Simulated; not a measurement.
# I2O2Br2, r2SCAN: a self-consistent calculation at fixed positions

Program: an electronic-structure code (development build), plane waves with its own PAW datasets. The cell is strained, with displaced atoms. It was generated, and needn't be a real material.

## Input

Lengths are in Å, energies in eV and positions fractional. Keys for the starting density, mixing and convergence are left out.

```yaml
crystal:
  lattice:
    - [4.055243, 0.006113, 0.001527]
    - [0.005452, 3.64074, -0.062275]
    - [0.003263, -0.149161, 8.696473]
  atoms:
    - { symbol: I, position: [0.993366, 0.508115, 0.098593] }
    - { symbol: I, position: [0.508499, 0.957982, 0.881343] }
    - { symbol: O, position: [0.994405, 0.036438, 0.981456] }
    - { symbol: O, position: [0.481691, 0.513563, 0.018213] }
    - { symbol: Br, position: [0.992145, 0.006387, 0.329129] }
    - { symbol: Br, position: [0.499972, 0.514916, 0.661545] }
kpoints:
  mp_grid: { grid: [5, 5, 2], shift: [0.0, 0.0, 0.5] }
magnetization:
  spin_polarized: false
scf:
  occupations: { method: gaussian, width: 0.0558 }
  lower_state_search: "off"
hamiltonian:
  pseudopotentials: { kind: paw }
  xc: r2scan
basis:
  ecutwfc: 500
```

## Result

- Free energy: -21767.0721 eV per cell, -3627.8453 eV per atom (its zero depends on the PAW datasets)
- Energy extrapolated to zero smearing: -21767.0701 eV per cell
- Valence electrons: 60
- k-points at the start of the run: 25
- Spin: not polarised

Electrons near each atom are the smooth valence density's integral over a sphere (radii in Å: I 1.40, O 0.95, Br 1.40). The spheres may overlap, only waves up to 11 Å⁻¹ are summed, and the values aren't ionic charges.

| Atom | Electrons |
|---|---|
| I 1 | 15.37 |
| I 2 | 15.29 |
| O 3 | 5.81 |
| O 4 | 5.77 |
| Br 5 | 6.14 |
| Br 6 | 6.16 |

Long-wave Fourier components of the smooth valence density, as its integral over the cell times exp(-iG·r), in electrons:

| h k l | d, Å | Re | Im |
|---|---|---|---|
| 0 0 1 | 8.693 | 29.3 | 1.32 |
| 0 0 2 | 4.346 | 10.6 | 0.54 |
| 1 0 0 | 4.055 | 0.15 | 0.99 |
| 1 0 1 | 3.676 | 1.07 | -19.7 |
| 1 0 -1 | 3.674 | 1.21 | 20.4 |
| 0 1 0 | 3.639 | -0.37 | 3.10 |
| 0 1 -1 | 3.398 | 0.79 | -6.86 |
| 0 1 1 | 3.317 | -2.84 | 10.3 |
| 1 0 2 | 2.966 | 1.79 | -12.6 |
| 1 0 -2 | 2.964 | 2.61 | 12.1 |
| 0 0 3 | 2.897 | 4.73 | -1.12 |
| 0 1 -2 | 2.838 | -1.35 | -24.8 |
| 0 1 2 | 2.744 | -3.98 | 23.5 |
| 1 1 0 | 2.712 | -5.38 | -2.68 |

This state isn't known to be the ground state.
